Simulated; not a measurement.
# Pt2Cr4Te8, PBE: a self-consistent calculation at fixed positions

Program: an electronic-structure code (development build), plane waves with its own PAW datasets. The cell is a known structure type with other elements put in, then strained and with its atoms displaced. It was generated, and needn't be a real material.

## Input

Lengths are in Å, energies in eV and positions fractional. Keys for the starting density, mixing and convergence are left out.

```yaml
crystal:
  lattice:
    - [0.030783, 5.590639, 5.552069]
    - [5.712039, -0.076948, 5.6598]
    - [5.633986, 5.620318, 0.001105]
  atoms:
    - { symbol: Pt, position: [0.120891, 0.109609, 0.143419] }
    - { symbol: Pt, position: [0.859153, 0.887842, 0.863803] }
    - { symbol: Cr, position: [0.495569, 0.499213, 0.50304] }
    - { symbol: Cr, position: [0.008232, 0.505619, 0.474134] }
    - { symbol: Cr, position: [0.492793, 0.489187, 0.992154] }
    - { symbol: Cr, position: [0.491072, 0.993022, 0.510288] }
    - { symbol: Te, position: [0.248761, 0.246229, 0.263571] }
    - { symbol: Te, position: [0.271194, 0.746323, 0.749389] }
    - { symbol: Te, position: [0.249433, 0.246232, 0.722342] }
    - { symbol: Te, position: [0.724049, 0.296884, 0.730248] }
    - { symbol: Te, position: [0.721044, 0.264913, 0.272591] }
    - { symbol: Te, position: [0.715518, 0.756638, 0.740491] }
    - { symbol: Te, position: [0.268774, 0.703141, 0.262235] }
    - { symbol: Te, position: [0.766313, 0.717635, 0.298134] }
kpoints:
  mp_grid: { grid: [3, 3, 3], shift: [0.0, 0.0, 0.0] }
magnetization:
  spin_polarized: false
scf:
  occupations: { method: fermi_dirac }
  lower_state_search: "off"
hamiltonian:
  pseudopotentials: { kind: paw }
  xc: pbe
basis:
  ecutwfc: 420
```

## Result

- Free energy: -94394.4302 eV per cell, -6742.4593 eV per atom (its zero depends on the PAW datasets)
- Energy extrapolated to zero smearing: -94394.0148 eV per cell
- Valence electrons: 220
- k-points at the start of the run: 14
- Spin: not polarised

Electrons near each atom are the smooth valence density's integral over a sphere (radii in Å: Pt 1.40, Cr 1.40, Te 1.40). The spheres may overlap, only waves up to 11 Å⁻¹ are summed, and the values aren't ionic charges.

| Atom | Electrons |
|---|---|
| Pt 1 | 17.03 |
| Pt 2 | 16.92 |
| Cr 3 | 13.32 |
| Cr 4 | 13.48 |
| Cr 5 | 13.28 |
| Cr 6 | 13.34 |
| Te 7 | 14.20 |
| Te 8 | 14.17 |
| Te 9 | 14.11 |
| Te 10 | 14.19 |
| Te 11 | 14.14 |
| Te 12 | 14.16 |
| Te 13 | 14.18 |
| Te 14 | 14.20 |

Long-wave Fourier components of the smooth valence density, as its integral over the cell times exp(-iG·r), in electrons:

| h k l | d, Å | Re | Im |
|---|---|---|---|
| 0 1 0 | 6.609 | -12.0 | 0.04 |
| 1 1 1 | 6.489 | 13.3 | 2.50 |
| 0 0 1 | 6.488 | -18.1 | -0.29 |
| 1 0 0 | 6.442 | -13.2 | -1.51 |
| 0 1 1 | 5.657 | -0.58 | 5.49 |
| 1 0 1 | 5.643 | -3.95 | -10.6 |
| 1 1 0 | 5.604 | 1.43 | -2.40 |
| 1 2 1 | 4.020 | -27.7 | -0.44 |
| 0 1 -1 | 4.014 | 29.4 | -5.01 |
| 1 -1 0 | 4.011 | 28.3 | -1.27 |
| 1 1 2 | 3.979 | -28.8 | 1.54 |
| 1 0 -1 | 3.943 | 27.4 | 6.90 |
| 2 1 1 | 3.939 | -26.7 | -2.70 |
| 0 2 1 | 3.439 | -40.7 | 0.29 |

This state isn't known to be the ground state.
